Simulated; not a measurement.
# Re7Ca7, a composed functional: a self-consistent calculation at fixed positions

Program: an electronic-structure code (development build), plane waves with its own PAW datasets. The cell is a slab in vacuum. It was generated, and needn't be a real material.

## Input

Lengths are in Å, energies in eV and positions fractional. Keys for the starting density, mixing and convergence are left out.

```yaml
crystal:
  lattice:
    - [3.481741, 0.0, 0.0]
    - [-0.021179, 4.892134, 0.0]
    - [0.0, 0.0, 26.288662]
  atoms:
    - { symbol: Re, position: [0.002612, 0.246943, 0.045671] }
    - { symbol: Re, position: [0.940078, 0.755216, 0.143815] }
    - { symbol: Re, position: [0.971078, 0.247024, 0.241148] }
    - { symbol: Re, position: [0.030089, 0.798449, 0.324149] }
    - { symbol: Re, position: [0.945153, 0.341244, 0.420126] }
    - { symbol: Re, position: [0.857813, 0.798835, 0.506755] }
    - { symbol: Re, position: [0.97802, 0.263898, 0.606629] }
    - { symbol: Ca, position: [0.518794, 0.770361, 0.049018] }
    - { symbol: Ca, position: [0.486114, 0.252346, 0.140205] }
    - { symbol: Ca, position: [0.496908, 0.771222, 0.228219] }
    - { symbol: Ca, position: [0.483906, 0.284947, 0.328424] }
    - { symbol: Ca, position: [0.458604, 0.835422, 0.415863] }
    - { symbol: Ca, position: [0.477492, 0.302653, 0.521847] }
    - { symbol: Ca, position: [0.464124, 0.802882, 0.614072] }
kpoints:
  mp_grid: { grid: [5, 4, 1], shift: [0.0, 0.0, 0.0] }
magnetization:
  spin_polarized: false
scf:
  occupations: { method: fermi_dirac }
  lower_state_search: "off"
hamiltonian:
  pseudopotentials: { kind: paw }
  xc: { exchange: r2scan, correlation: pbe }
basis:
  ecutwfc: 500
```

## Result

- Free energy: -88874.5176 eV per cell, -6348.1798 eV per atom (its zero depends on the PAW datasets)
- Energy extrapolated to zero smearing: -88874.0955 eV per cell
- Valence electrons: 175
- k-points at the start of the run: 11
- Spin: not polarised

Electrons near each atom are the smooth valence density's integral over a sphere (radii in Å: Re 1.40, Ca 1.40). The spheres may overlap, only waves up to 11 Å⁻¹ are summed, and the values aren't ionic charges.

| Atom | Electrons |
|---|---|
| Re 1 | 13.34 |
| Re 2 | 13.45 |
| Re 3 | 13.37 |
| Re 4 | 13.38 |
| Re 5 | 13.32 |
| Re 6 | 13.32 |
| Re 7 | 13.42 |
| Ca 8 | 8.65 |
| Ca 9 | 8.71 |
| Ca 10 | 8.82 |
| Ca 11 | 8.81 |
| Ca 12 | 8.80 |
| Ca 13 | 8.78 |
| Ca 14 | 8.60 |

Long-wave Fourier components of the smooth valence density, as its integral over the cell times exp(-iG·r), in electrons:

| h k l | d, Å | Re | Im |
|---|---|---|---|
| 0 0 1 | 26.289 | -35.4 | -67.7 |
| 0 0 2 | 13.144 | 18.0 | -28.4 |
| 0 0 3 | 8.763 | -1.43 | -0.06 |
| 0 0 4 | 6.572 | -8.28 | -19.8 |
| 0 0 5 | 5.258 | 9.48 | -13.0 |
| 0 1 0 | 4.892 | 4.77 | -4.62 |
| 0 1 1 | 4.810 | 4.02 | -1.67 |
| 0 1 -1 | 4.810 | -2.58 | 1.53 |
| 0 1 2 | 4.585 | -4.51 | -5.54 |
| 0 1 -2 | 4.585 | 1.16 | 0.14 |
| 0 0 6 | 4.381 | -3.37 | 0.94 |
| 0 1 3 | 4.271 | 6.20 | -5.49 |
| 0 1 -3 | 4.271 | -2.37 | -12.2 |
| 0 1 4 | 3.924 | -3.61 | -5.22 |

This state isn't known to be the ground state.
